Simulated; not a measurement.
# Cs2Ba2Bi2Cl2, a composed functional: a self-consistent calculation at fixed positions

Program: an electronic-structure code (development build), plane waves with its own PAW datasets. The cell is a known structure type with other elements put in, at an estimated volume. It was generated, and needn't be a real material.

## Input

Lengths are in Å, energies in eV and positions fractional. Keys for the starting density, mixing and convergence are left out.

```yaml
crystal:
  lattice:
    - [4.864521, 0.0, 0.0]
    - [2.432261, -7.884759, 0.0]
    - [0.0, 0.0, -7.691098]
  atoms:
    - { symbol: Cs, position: [0.39647, 0.20706, 0.25] }
    - { symbol: Cs, position: [0.60353, 0.79294, 0.75] }
    - { symbol: Ba, position: [0.29755, 0.4049, 0.75] }
    - { symbol: Ba, position: [0.70245, 0.5951, 0.25] }
    - { symbol: Bi, position: [0.88317, 0.23366, 0.75] }
    - { symbol: Bi, position: [0.11683, 0.76634, 0.25] }
    - { symbol: Cl, position: [0.0, 0.0, 0.5] }
    - { symbol: Cl, position: [0.0, 0.0, 0.0] }
kpoints:
  mp_grid: { grid: [4, 3, 3], shift: [0.5, 0.5, 0.0] }
magnetization:
  spin_polarized: false
scf:
  occupations: { method: fermi_dirac }
  lower_state_search: "off"
hamiltonian:
  pseudopotentials: { kind: paw }
  xc: { exchange: r2scan, correlation: pbesol }
basis:
  ecutwfc: 500
```

## Result

- Free energy: -50366.7489 eV per cell, -6295.8436 eV per atom (its zero depends on the PAW datasets)
- Energy extrapolated to zero smearing: -50366.6633 eV per cell
- Valence electrons: 82
- k-points at the start of the run: 12
- Spin: not polarised

Electrons near each atom are the smooth valence density's integral over a sphere (radii in Å: Cs 1.40, Ba 1.40, Bi 1.40, Cl 1.28). The spheres may overlap, only waves up to 11 Å⁻¹ are summed, and the values aren't ionic charges.

| Atom | Electrons |
|---|---|
| Cs 1 | 6.69 |
| Cs 2 | 6.69 |
| Ba 3 | 7.62 |
| Ba 4 | 7.62 |
| Bi 5 | 13.15 |
| Bi 6 | 13.15 |
| Cl 7 | 6.31 |
| Cl 8 | 6.31 |

Long-wave Fourier components of the smooth valence density, as its integral over the cell times exp(-iG·r), in electrons:

| h k l | d, Å | Re | Im |
|---|---|---|---|
| 0 1 0 | 7.885 | 5.76 | 0.00 |
| 0 1 1 | 5.506 | 20.5 | 0.00 |
| 0 1 -1 | 5.506 | -20.5 | 0.00 |
| 1 0 0 | 4.648 | 15.2 | 0.00 |
| 1 1 0 | 4.648 | 15.2 | 0.00 |
| 1 0 1 | 3.978 | -9.50 | 0.00 |
| 1 0 -1 | 3.978 | 9.50 | 0.00 |
| 1 1 1 | 3.978 | 9.50 | 0.00 |
| 1 1 -1 | 3.978 | -9.50 | 0.00 |
| 0 2 0 | 3.942 | -14.3 | 0.00 |
| 0 0 2 | 3.845 | -29.6 | 0.00 |
| 1 2 0 | 3.570 | 7.29 | 0.00 |
| 1 -1 0 | 3.570 | 7.29 | 0.00 |
| 0 2 1 | 3.508 | -8.70 | 0.00 |

This state isn't known to be the ground state.
